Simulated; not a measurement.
# TiNi3, r2SCAN: a self-consistent calculation at fixed positions

Program: an electronic-structure code (development build), plane waves with its own PAW datasets. The cell is a known structure type with other elements put in, at an estimated volume. It was generated, and needn't be a real material.

## Input

Lengths are in Å, energies in eV and positions fractional. Keys for the starting density, mixing and convergence are left out.

```yaml
crystal:
  lattice:
    - [4.4358243, 0.0, 0.0]
    - [0.0, 4.4358243, 0.0]
    - [0.0, 0.0, 4.4358243]
  atoms:
    - { symbol: Ti, position: [0.0, 0.0, 0.0] }
    - { symbol: Ni, position: [0.5, 0.0, 0.5] }
    - { symbol: Ni, position: [0.0, 0.5, 0.5] }
    - { symbol: Ni, position: [0.5, 0.5, 0.0] }
kpoints:
  mp_grid: { grid: [4, 4, 4], shift: [0.5, 0.5, 0.5] }
magnetization:
  spin_polarized: false
scf:
  occupations: { method: fermi_dirac }
  lower_state_search: "off"
hamiltonian:
  pseudopotentials: { kind: paw }
  xc: r2scan
basis:
  ecutwfc: 500
```

## Result

- Free energy: -20034.7158 eV per cell, -5008.6789 eV per atom (its zero depends on the PAW datasets)
- Energy extrapolated to zero smearing: -20034.6334 eV per cell
- Valence electrons: 66
- k-points at the start of the run: 4
- Spin: not polarised

Electrons near each atom are the smooth valence density's integral over a sphere (radii in Å: Ti 1.40, Ni 1.38). The spheres may overlap, only waves up to 11 Å⁻¹ are summed, and the values aren't ionic charges.

| Atom | Electrons |
|---|---|
| Ti 1 | 10.37 |
| Ni 2 | 17.06 |
| Ni 3 | 17.06 |
| Ni 4 | 17.06 |

Long-wave Fourier components of the smooth valence density, as the integral over the cell of the density times exp(-iG·r), in electrons:

| h k l | d, Å | Re | Im |
|---|---|---|---|
| 0 0 1 | 4.436 | -6.58 | 0.00 |
| 0 1 0 | 4.436 | -6.58 | 0.00 |
| 1 0 0 | 4.436 | -6.58 | 0.00 |
| 0 1 1 | 3.137 | -6.53 | 0.00 |
| 0 1 -1 | 3.137 | -6.53 | 0.00 |
| 1 0 1 | 3.137 | -6.53 | 0.00 |
| 1 0 -1 | 3.137 | -6.53 | 0.00 |
| 1 1 0 | 3.137 | -6.53 | 0.00 |
| 1 -1 0 | 3.137 | -6.53 | 0.00 |
| 1 1 1 | 2.561 | 43.6 | 0.00 |
| 1 1 -1 | 2.561 | 43.6 | 0.00 |
| 1 -1 1 | 2.561 | 43.6 | 0.00 |
| 1 -1 -1 | 2.561 | 43.6 | 0.00 |
| 0 0 2 | 2.218 | 39.5 | 0.00 |

This state isn't known to be the ground state. Spin polarisation was switched off, and a magnetic state may lie much lower.
